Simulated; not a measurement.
# Pt2PdAl3, LDA with spin-orbit coupling: a self-consistent calculation at fixed positions

Program: an electronic-structure code (development build), plane waves with its own PAW datasets. The cell is a known structure type with other elements put in, at an estimated volume. It was generated, and needn't be a real material.

## Input

Lengths are in Å, energies in eV and positions fractional. Keys for the starting density, mixing and convergence are left out.

```yaml
crystal:
  lattice:
    - [2.580659, 4.46983, 0.0]
    - [-2.580659, 4.46983, 0.0]
    - [0.0, 0.0, 4.004366]
  atoms:
    - { symbol: Pt, position: [0.3333, 0.3334, 0.0] }
    - { symbol: Pt, position: [0.6666, 0.6667, 0.0] }
    - { symbol: Pd, position: [0.0, 0.0, 0.0], spin: 1, spin_axis: [0.0, 0.0, 1.0] }
    - { symbol: Al, position: [0.5, 0.5, 0.5] }
    - { symbol: Al, position: [0.5, 0.0, 0.5] }
    - { symbol: Al, position: [0.0, 0.5, 0.5] }
kpoints:
  mp_grid: { grid: [4, 4, 5], shift: [0.0, 0.0, 0.0] }
magnetization:
  noncollinear: true
  spin_orbit: true
scf:
  occupations: { method: fermi_dirac }
hamiltonian:
  pseudopotentials: { kind: paw_fr }
  xc: lda
basis:
  ecutwfc: 420
```

## Result

- Free energy: -32944.4760 eV per cell, -5490.7460 eV per atom (its zero depends on the PAW datasets)
- Energy extrapolated to zero smearing: -32944.4367 eV per cell
- Valence electrons: 63
- k-points at the start of the run: 30
- Spin: spinor wavefunctions, with every site's spin moment under 0.01 μB

Electrons near each atom are the smooth valence density's integral over a sphere (radii in Å: Pt 1.40, Pd 1.40, Al 1.40). The spheres may overlap, only waves up to 11 Å⁻¹ are summed, and the values aren't ionic charges.

| Atom | Electrons |
|---|---|
| Pt 1 | 17.30 |
| Pt 2 | 17.30 |
| Pd 3 | 17.08 |
| Al 4 | 2.68 |
| Al 5 | 2.68 |
| Al 6 | 2.68 |

Long-wave Fourier components of the smooth valence density, as its integral over the cell times exp(-iG·r), in electrons:

| h k l | d, Å | Re | Im |
|---|---|---|---|
| 0 1 0 | 4.470 | -0.97 | 0.00 |
| 1 0 0 | 4.470 | -0.97 | 0.00 |
| 1 1 0 | 4.470 | -0.97 | 0.00 |
| 0 0 1 | 4.004 | 37.3 | 0.00 |
| 0 1 1 | 2.982 | 1.35 | 0.00 |
| 0 1 -1 | 2.982 | 1.35 | 0.00 |
| 1 0 1 | 2.982 | 1.35 | 0.00 |
| 1 0 -1 | 2.982 | 1.35 | 0.00 |
| 1 1 1 | 2.982 | 1.35 | 0.00 |
| 1 1 -1 | 2.982 | 1.35 | 0.00 |
| 1 -1 0 | 2.581 | 28.6 | 0.01 |
| 1 2 0 | 2.581 | 28.6 | -0.01 |
| 2 1 0 | 2.581 | 28.6 | 0.01 |
| 0 2 0 | 2.235 | 1.04 | 0.00 |

This state isn't known to be the ground state.
